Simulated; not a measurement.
# Yb2Ni2Al4Ag4Cd2Mg2, PBE: a self-consistent calculation at fixed positions

Program: an electronic-structure code (development build), plane waves with its own PAW datasets. The cell is a stack of two films. It was generated, and needn't be a real material.

## Input

Lengths are in Å, energies in eV and positions fractional. Keys for the starting density, mixing and convergence are left out.

```yaml
crystal:
  lattice:
    - [6.87185, -0.001638, 0.004928]
    - [0.001221, -5.134271, -0.009724]
    - [0.006307, 0.016695, 8.824526]
  atoms:
    - { symbol: Yb, position: [0.361318, 0.739595, 0.216396] }
    - { symbol: Yb, position: [0.84319, 0.52981, 0.258017] }
    - { symbol: Ni, position: [0.35723, 0.248514, 0.335275] }
    - { symbol: Ni, position: [0.867511, 0.996315, 0.136991] }
    - { symbol: Al, position: [0.562126, 0.218075, 0.065244] }
    - { symbol: Al, position: [0.053158, 0.04058, 0.39498] }
    - { symbol: Al, position: [0.666933, 0.050823, 0.390987] }
    - { symbol: Al, position: [0.162696, 0.212952, 0.06423] }
    - { symbol: Ag, position: [0.243045, 0.638664, 0.597012] }
    - { symbol: Ag, position: [0.740274, 0.165834, 0.845992] }
    - { symbol: Ag, position: [0.749896, 0.649359, 0.600069] }
    - { symbol: Ag, position: [0.245442, 0.146103, 0.848826] }
    - { symbol: Cd, position: [0.99133, 0.140452, 0.608428] }
    - { symbol: Cd, position: [0.508855, 0.645404, 0.85004] }
    - { symbol: Mg, position: [0.495911, 0.149085, 0.599705] }
    - { symbol: Mg, position: [0.988981, 0.651222, 0.858093] }
kpoints:
  mp_grid: { grid: [3, 4, 2], shift: [0.5, 0.5, 0.5] }
magnetization:
  spin_polarized: false
scf:
  occupations: { method: fermi_dirac }
  lower_state_search: "off"
hamiltonian:
  pseudopotentials: { kind: paw }
  xc: pbe
basis:
  ecutwfc: 420
```

## Result

- Free energy: -92135.0019 eV per cell, -5758.4376 eV per atom (its zero depends on the PAW datasets)
- Energy extrapolated to zero smearing: -92134.8067 eV per cell
- Valence electrons: 232
- k-points at the start of the run: 12
- Spin: not polarised

Electrons near each atom are the smooth valence density's integral over a sphere (radii in Å: Yb 1.40, Ni 1.38, Al 1.40, Ag 1.40, Cd 1.40, Mg 1.40). The spheres may overlap, only waves up to 11 Å⁻¹ are summed, and the values aren't ionic charges.

| Atom | Electrons |
|---|---|
| Yb 1 | 22.06 |
| Yb 2 | 22.10 |
| Ni 3 | 17.65 |
| Ni 4 | 17.65 |
| Al 5 | 2.26 |
| Al 6 | 2.91 |
| Al 7 | 2.32 |
| Al 8 | 2.80 |
| Ag 9 | 17.96 |
| Ag 10 | 18.19 |
| Ag 11 | 18.04 |
| Ag 12 | 18.33 |
| Cd 13 | 19.10 |
| Cd 14 | 18.72 |
| Mg 15 | 9.15 |
| Mg 16 | 8.81 |

Long-wave Fourier components of the smooth valence density, as its integral over the cell times exp(-iG·r), in electrons:

| h k l | d, Å | Re | Im |
|---|---|---|---|
| 0 0 1 | 8.825 | -7.22 | 12.4 |
| 1 0 0 | 6.872 | -0.92 | 3.34 |
| 1 0 1 | 5.426 | -6.34 | 9.32 |
| 1 0 -1 | 5.418 | -2.52 | 8.67 |
| 0 1 0 | 5.134 | -2.49 | 3.04 |
| 0 1 -1 | 4.445 | 2.99 | -4.48 |
| 0 1 1 | 4.431 | 24.9 | 9.58 |
| 0 0 2 | 4.412 | -45.9 | -7.46 |
| 1 1 0 | 4.114 | 9.73 | -15.2 |
| 1 -1 0 | 4.112 | 12.3 | 6.89 |
| 1 -1 1 | 3.733 | -13.1 | 20.3 |
| 1 1 -1 | 3.732 | 11.6 | -8.50 |
| 1 1 1 | 3.726 | 16.3 | 6.92 |
| 1 -1 -1 | 3.722 | 8.93 | 1.93 |

This state isn't known to be the ground state.
